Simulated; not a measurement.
# La4Pt4Si4, PBE with spin-orbit coupling: a self-consistent calculation at fixed positions

Program: an electronic-structure code (development build), plane waves with its own PAW datasets. The cell is a known structure type with other elements put in, at an estimated volume. It was generated, and needn't be a real material.

## Input

Lengths are in Å, energies in eV and positions fractional. Keys for the starting density, mixing and convergence are left out.

```yaml
crystal:
  lattice:
    - [7.186233, 0.0, 0.0]
    - [0.0, 4.376501, 0.0]
    - [0.0, 0.0, 7.584842]
  atoms:
    - { symbol: La, position: [0.998, 0.25, 0.671] }
    - { symbol: La, position: [0.502, 0.75, 0.171] }
    - { symbol: La, position: [0.498, 0.25, 0.829] }
    - { symbol: La, position: [0.002, 0.75, 0.329] }
    - { symbol: Pt, position: [0.205, 0.25, 0.143] }
    - { symbol: Pt, position: [0.295, 0.75, 0.643] }
    - { symbol: Pt, position: [0.705, 0.25, 0.357] }
    - { symbol: Pt, position: [0.795, 0.75, 0.857] }
    - { symbol: Si, position: [0.305, 0.25, 0.413] }
    - { symbol: Si, position: [0.195, 0.75, 0.913] }
    - { symbol: Si, position: [0.805, 0.25, 0.087] }
    - { symbol: Si, position: [0.695, 0.75, 0.587] }
kpoints:
  mp_grid: { grid: [3, 4, 3], shift: [0.5, 0.0, 0.0] }
magnetization:
  noncollinear: true
  spin_orbit: true
scf:
  occupations: { method: fermi_dirac }
hamiltonian:
  pseudopotentials: { kind: paw_fr }
  xc: pbe
basis:
  ecutwfc: 420
```

## Result

- Free energy: -77804.0676 eV per cell, -6483.6723 eV per atom (its zero depends on the PAW datasets)
- Energy extrapolated to zero smearing: -77803.9398 eV per cell
- Valence electrons: 132
- k-points at the start of the run: 12
- Spin: spinor wavefunctions, with every site's spin moment under 0.01 μB

Electrons near each atom are the smooth valence density's integral over a sphere (radii in Å: La 1.40, Pt 1.40, Si 1.40). The spheres may overlap, only waves up to 11 Å⁻¹ are summed, and the values aren't ionic charges.

| Atom | Electrons |
|---|---|
| La 1 | 8.39 |
| La 2 | 8.39 |
| La 3 | 8.39 |
| La 4 | 8.39 |
| Pt 5 | 17.24 |
| Pt 6 | 17.24 |
| Pt 7 | 17.24 |
| Pt 8 | 17.24 |
| Si 9 | 3.73 |
| Si 10 | 3.73 |
| Si 11 | 3.73 |
| Si 12 | 3.73 |

Long-wave Fourier components of the smooth valence density, as the integral over the cell of the density times exp(-iG·r), in electrons:

| h k l | d, Å | Re | Im |
|---|---|---|---|
| 1 0 1 | 5.217 | -0.93 | 0.00 |
| 1 0 -1 | 5.217 | -0.93 | 0.00 |
| 0 0 2 | 3.792 | -20.9 | 0.00 |
| 0 1 1 | 3.791 | -24.7 | 0.00 |
| 0 1 -1 | 3.791 | 24.7 | 0.00 |
| 2 0 0 | 3.593 | -26.7 | 0.00 |
| 1 0 2 | 3.354 | -39.8 | 0.00 |
| 1 0 -2 | 3.354 | 39.8 | 0.00 |
| 1 1 1 | 3.353 | -23.9 | 0.00 |
| 1 1 -1 | 3.353 | -23.9 | 0.00 |
| 1 -1 1 | 3.353 | 23.9 | 0.00 |
| 1 -1 -1 | 3.353 | 23.9 | 0.00 |
| 2 0 1 | 3.247 | -18.2 | 0.00 |
| 2 0 -1 | 3.247 | 18.2 | 0.00 |

This state isn't known to be the ground state.
